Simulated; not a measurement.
# Cs2Hg2Cl6, PBE: a self-consistent calculation at fixed positions

Program: an electronic-structure code (development build), plane waves with its own PAW datasets. The cell is strained, with displaced atoms. It was generated, and needn't be a real material.

## Input

Lengths are in Å, energies in eV and positions fractional. Keys for the starting density, mixing and convergence are left out.

```yaml
crystal:
  lattice:
    - [10.740852, 0.071218, -0.090008]
    - [0.035609, 5.405839, 0.055446]
    - [-0.045004, 0.055446, 5.485272]
  atoms:
    - { symbol: Cs, position: [0.993389, 0.010596, 0.014744] }
    - { symbol: Cs, position: [0.498825, 0.99851, 0.998797] }
    - { symbol: Hg, position: [0.252871, 0.494043, 0.500113] }
    - { symbol: Hg, position: [0.744165, 0.505719, 0.49964] }
    - { symbol: Cl, position: [0.999471, 0.505269, 0.50527] }
    - { symbol: Cl, position: [0.502971, 0.500611, 0.493017] }
    - { symbol: Cl, position: [0.246135, 0.990952, 0.478596] }
    - { symbol: Cl, position: [0.751461, 0.991842, 0.505767] }
    - { symbol: Cl, position: [0.237736, 0.489191, 0.996951] }
    - { symbol: Cl, position: [0.751933, 0.500877, 0.009767] }
kpoints:
  mp_grid: { grid: [2, 4, 4], shift: [0.5, 0.5, 0.5] }
magnetization:
  spin_polarized: false
scf:
  occupations: { method: fermi_dirac }
  lower_state_search: "off"
hamiltonian:
  pseudopotentials: { kind: paw }
  xc: pbe
basis:
  ecutwfc: 420
```

## Result

- Free energy: -45457.1189 eV per cell, -4545.7119 eV per atom (its zero depends on the PAW datasets)
- Energy extrapolated to zero smearing: -45457.1123 eV per cell
- Valence electrons: 100
- k-points at the start of the run: 16
- Spin: not polarised

Electrons near each atom are the smooth valence density's integral over a sphere (radii in Å: Cs 1.40, Hg 1.40, Cl 1.28). The spheres may overlap, only waves up to 11 Å⁻¹ are summed, and the values aren't ionic charges.

| Atom | Electrons |
|---|---|
| Cs 1 | 6.68 |
| Cs 2 | 6.67 |
| Hg 3 | 18.35 |
| Hg 4 | 18.38 |
| Cl 5 | 6.16 |
| Cl 6 | 6.19 |
| Cl 7 | 6.17 |
| Cl 8 | 6.17 |
| Cl 9 | 6.16 |
| Cl 10 | 6.17 |

Long-wave Fourier components of the smooth valence density, as its integral over the cell times exp(-iG·r), in electrons:

| h k l | d, Å | Re | Im |
|---|---|---|---|
| 1 0 0 | 10.739 | -0.19 | 0.44 |
| 0 0 1 | 5.484 | -33.0 | -1.43 |
| 0 1 0 | 5.405 | -33.0 | 0.10 |
| 2 0 0 | 5.370 | -32.8 | -1.12 |
| 1 0 -1 | 4.918 | 1.59 | 0.19 |
| 1 1 0 | 4.854 | -0.98 | -0.24 |
| 1 0 1 | 4.851 | 0.76 | -0.12 |
| 1 -1 0 | 4.802 | 2.11 | 0.34 |
| 0 1 1 | 3.889 | 29.1 | -1.79 |
| 2 0 -1 | 3.869 | 28.9 | 0.41 |
| 2 1 0 | 3.835 | 28.7 | 1.30 |
| 0 1 -1 | 3.810 | 28.7 | -0.63 |
| 2 0 1 | 3.805 | 28.6 | 0.90 |
| 2 -1 0 | 3.784 | 28.4 | 1.83 |

This state isn't known to be the ground state.
